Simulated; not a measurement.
# Bi4Sm2Au2, a composed functional +U: a self-consistent calculation at fixed positions

Program: an electronic-structure code (development build), plane waves with its own PAW datasets. The cell is a known structure type with other elements put in, then strained and with its atoms displaced. It was generated, and needn't be a real material.

## Input

Lengths are in Å, energies in eV and positions fractional. Keys for the starting density, mixing and convergence are left out.

```yaml
crystal:
  lattice:
    - [4.718176, -0.040023, -0.01022]
    - [-0.040023, 4.722537, 0.013666]
    - [-0.021815, 0.029168, 10.10044]
  atoms:
    - { symbol: Bi, position: [0.27618, 0.278822, 0.815197], spin: 0.0 }
    - { symbol: Bi, position: [0.754143, 0.775447, 0.174439], spin: 0.0 }
    - { symbol: Sm, position: [0.746133, 0.741483, 0.75898], spin: 5.0 }
    - { symbol: Sm, position: [0.241863, 0.253422, 0.232919], spin: -5.0 }
    - { symbol: Bi, position: [0.763653, 0.229534, 0.502696], spin: 0.0 }
    - { symbol: Bi, position: [0.27247, 0.769775, 0.502938], spin: 0.0 }
    - { symbol: Au, position: [0.725735, 0.235142, 0.980508], spin: 0.0 }
    - { symbol: Au, position: [0.258719, 0.772667, 8.4e-05], spin: 0.0 }
kpoints:
  mp_grid: { grid: [4, 4, 2], shift: [0.0, 0.0, 0.0] }
magnetization:
  spin_polarized: true
scf:
  occupations: { method: methfessel_paxton, width: 0.1045 }
hamiltonian:
  pseudopotentials: { kind: paw }
  xc:
    exchange: { pbe: { weight: 1.0, kappa: 0.582, mu: 0.2613 } }
    correlation: { pbe: 1.0 }
  hubbard:
    projectors: all-electron-ortho-atomic
    sites: [{ species: Sm, l: f, u_eff: 4.13 }]
basis:
  ecutwfc: 420
```

## Result

- Free energy: -92776.7142 eV per cell, -11597.0893 eV per atom (its zero depends on the PAW datasets)
- Energy extrapolated to zero smearing: -92776.7141 eV per cell
- Valence electrons: 130
- k-points at the start of the run: 20
- Spin: collinear
- Total spin moment of the cell: about 0.0 μB

Electrons near each atom are the smooth valence density's integral over a sphere (radii in Å: Bi 1.40, Sm 1.40, Au 1.40). The spheres may overlap, only waves up to 11 Å⁻¹ are summed, and the values aren't ionic charges. The spin moments are the program's own, from other spheres that don't overlap.

| Atom | Electrons | Spin moment, μB |
|---|---|---|
| Bi 1 | 12.91 | -0.01 |
| Bi 2 | 12.88 | 0.02 |
| Sm 3 | 13.82 | 5.81 |
| Sm 4 | 13.79 | -5.85 |
| Bi 5 | 12.83 | 0.00 |
| Bi 6 | 12.83 | 0.00 |
| Au 7 | 17.86 | 0.00 |
| Au 8 | 17.82 | 0.00 |

Long-wave Fourier components of the smooth valence density, as the integral over the cell of the density times exp(-iG·r), in electrons:

| h k l | d, Å | Re | Im |
|---|---|---|---|
| 0 0 1 | 10.100 | 22.5 | 3.16 |
| 0 0 2 | 5.050 | 15.2 | 0.80 |
| 0 1 0 | 4.722 | 5.34 | -0.02 |
| 1 0 0 | 4.718 | -5.04 | 0.10 |
| 0 1 1 | 4.287 | -1.33 | -3.36 |
| 1 0 -1 | 4.281 | 2.53 | 2.77 |
| 0 1 -1 | 4.268 | 2.78 | 3.50 |
| 1 0 1 | 4.267 | -8.46 | -3.23 |
| 0 1 2 | 3.459 | 20.1 | -1.12 |
| 1 0 -2 | 3.455 | -9.95 | 2.04 |
| 1 0 2 | 3.440 | 4.87 | -1.67 |
| 0 1 -2 | 3.439 | -7.36 | 3.21 |
| 0 0 3 | 3.367 | -14.6 | 3.51 |
| 1 -1 0 | 3.366 | -6.17 | 1.90 |

This state isn't known to be the ground state. An open f shell has many self-consistent states, and a run often ends in a higher one.
